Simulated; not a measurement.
# CeS5, r2SCAN: a self-consistent calculation at fixed positions

Program: an electronic-structure code (development build), plane waves with its own PAW datasets. The system is an isolated atom, molecule or cluster in a periodic box.

## Input

Lengths are in Å, energies in eV and positions fractional. Keys for the starting density, mixing and convergence are left out.

```yaml
crystal:
  lattice:
    - [14.704226, 0.0, 0.0]
    - [0.0, 15.788207, 0.0]
    - [0.0, 0.0, 14.412778]
  atoms:
    - { symbol: Ce, position: [0.499338139, 0.503797455, 0.46625643], spin: 1 }
    - { symbol: S, position: [0.623862142, 0.609447412, 0.383743926] }
    - { symbol: S, position: [0.611589802, 0.496726673, 0.616256074] }
    - { symbol: S, position: [0.594318278, 0.350313131, 0.409516224] }
    - { symbol: S, position: [0.376137858, 0.392074103, 0.545107572] }
    - { symbol: S, position: [0.40579061, 0.649686869, 0.51796126] }
kpoints:
  mp_grid: { grid: [1, 1, 1], shift: [0.0, 0.0, 0.0] }
magnetization:
  spin_polarized: true
scf:
  occupations: { method: fermi_dirac }
hamiltonian:
  pseudopotentials: { kind: paw }
  xc: r2scan
basis:
  ecutwfc: 500
```

## Result

- Free energy: -11114.1701 eV per cell, -1852.3617 eV per atom (its zero depends on the PAW datasets)
- Energy extrapolated to zero smearing: -11114.0687 eV per cell
- Valence electrons: 42
- k-points at the start of the run: 1
- Spin: collinear
- Total spin moment of the cell: about -6.0 μB

Electrons near each atom are the smooth valence density's integral over a sphere (radii in Å: Ce 1.40, S 1.32). The spheres may overlap, only waves up to 11 Å⁻¹ are summed, and the values aren't ionic charges. The spin moments are the program's own, from other spheres that don't overlap.

| Atom | Electrons | Spin moment, μB |
|---|---|---|
| Ce 1 | 9.23 | 0.41 |
| S 2 | 4.93 | -0.94 |
| S 3 | 4.93 | -0.93 |
| S 4 | 4.86 | -1.15 |
| S 5 | 4.93 | -0.96 |
| S 6 | 4.92 | -0.97 |

Long-wave Fourier components of the smooth valence density, as its integral over the cell times exp(-iG·r), in electrons:

| h k l | d, Å | Re | Im |
|---|---|---|---|
| 0 1 0 | 15.788 | -33.1 | 0.22 |
| 1 0 0 | 14.704 | -33.6 | 3.81 |
| 0 0 1 | 14.413 | -35.9 | -3.06 |
| 1 1 0 | 10.760 | 26.9 | -3.89 |
| 1 -1 0 | 10.760 | 26.6 | -3.46 |
| 0 1 1 | 10.645 | 28.8 | 1.29 |
| 0 1 -1 | 10.645 | 27.7 | -1.58 |
| 1 0 1 | 10.293 | 32.4 | 1.42 |
| 1 0 -1 | 10.293 | 25.6 | -4.18 |
| 1 1 1 | 8.622 | -25.3 | 0.35 |
| 1 1 -1 | 8.622 | -21.8 | 3.54 |
| 1 -1 1 | 8.622 | -24.3 | -0.05 |
| 1 -1 -1 | 8.622 | -21.0 | 2.96 |
| 0 2 0 | 7.894 | 14.1 | -0.32 |

This state isn't known to be the ground state.
